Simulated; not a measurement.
# Sn4Ni2, a composed functional: a self-consistent calculation at fixed positions

Program: an electronic-structure code (development build), plane waves with its own PAW datasets. The cell is a known structure type with other elements put in, then strained and with its atoms displaced. It was generated, and needn't be a real material.

## Input

Lengths are in Å, energies in eV and positions fractional. Keys for the starting density, mixing and convergence are left out.

```yaml
crystal:
  lattice:
    - [-3.16188, 3.232394, 2.730707]
    - [3.144825, -3.233271, 2.711837]
    - [3.072285, 3.143676, -2.73173]
  atoms:
    - { symbol: Sn, position: [0.606499, 0.141023, 0.759751] }
    - { symbol: Sn, position: [0.110593, 0.238431, 0.477053] }
    - { symbol: Sn, position: [0.324799, 0.733938, 0.144561] }
    - { symbol: Sn, position: [0.868746, 0.764741, 0.579145] }
    - { symbol: Ni, position: [0.222809, 0.255423, 0.990629], spin: 2.0 }
    - { symbol: Ni, position: [0.677946, 0.667405, 0.929602], spin: 2.0 }
kpoints:
  mp_grid: { grid: [3, 3, 3], shift: [0, 0, 0] }
magnetization:
  spin_polarized: true
scf:
  occupations: { method: fermi_dirac }
hamiltonian:
  pseudopotentials: { kind: paw }
  xc:
    exchange: pbe
    correlation: pbe
    exx: { coeff: 0.361, omega: 0.278 }
basis:
  ecutwfc: 420
```

## Result

The hybrid ran on the mesh above. Its free energy and density were then corrected to a 4×5×4 mesh, by adding the change that a PBE run showed between the two meshes.

- Free energy: -35791.4500 eV per cell, -5965.2417 eV per atom (its zero depends on the PAW datasets)
- Valence electrons: 92
- k-points at the start of the run: 14
- Spin: collinear, with every site's spin moment under 0.01 μB

Electrons near each atom are the smooth valence density's integral over a sphere (radii in Å: Sn 1.40, Ni 1.38). The spheres may overlap, only waves up to 11 Å⁻¹ are summed, and the values aren't ionic charges.

| Atom | Electrons |
|---|---|
| Sn 1 | 12.36 |
| Sn 2 | 12.49 |
| Sn 3 | 12.57 |
| Sn 4 | 12.64 |
| Ni 5 | 18.39 |
| Ni 6 | 18.07 |

Long-wave Fourier components of the smooth valence density, as its integral over the cell times exp(-iG·r), in electrons:

| h k l | d, Å | Re | Im |
|---|---|---|---|
| 1 -1 0 | 4.515 | 27.8 | 6.85 |
| 0 0 1 | 4.388 | 17.4 | 13.4 |
| 0 1 -1 | 4.140 | -14.0 | -0.69 |
| 1 0 0 | 4.138 | -1.99 | -3.13 |
| 1 0 -1 | 4.107 | 2.38 | -3.05 |
| 0 1 0 | 4.082 | -1.19 | 0.16 |
| 1 -1 1 | 3.187 | 18.9 | 9.93 |
| 1 -1 -1 | 3.108 | 0.96 | -3.37 |
| 1 1 -1 | 2.721 | 1.60 | -0.37 |
| 2 -1 0 | 2.541 | 26.0 | 2.36 |
| 1 -2 1 | 2.535 | 18.7 | -5.03 |
| 2 -1 -1 | 2.513 | -9.37 | -2.98 |
| 1 -2 0 | 2.502 | -16.9 | 0.27 |
| 0 1 -2 | 2.496 | -15.6 | -0.73 |

This state isn't known to be the ground state.
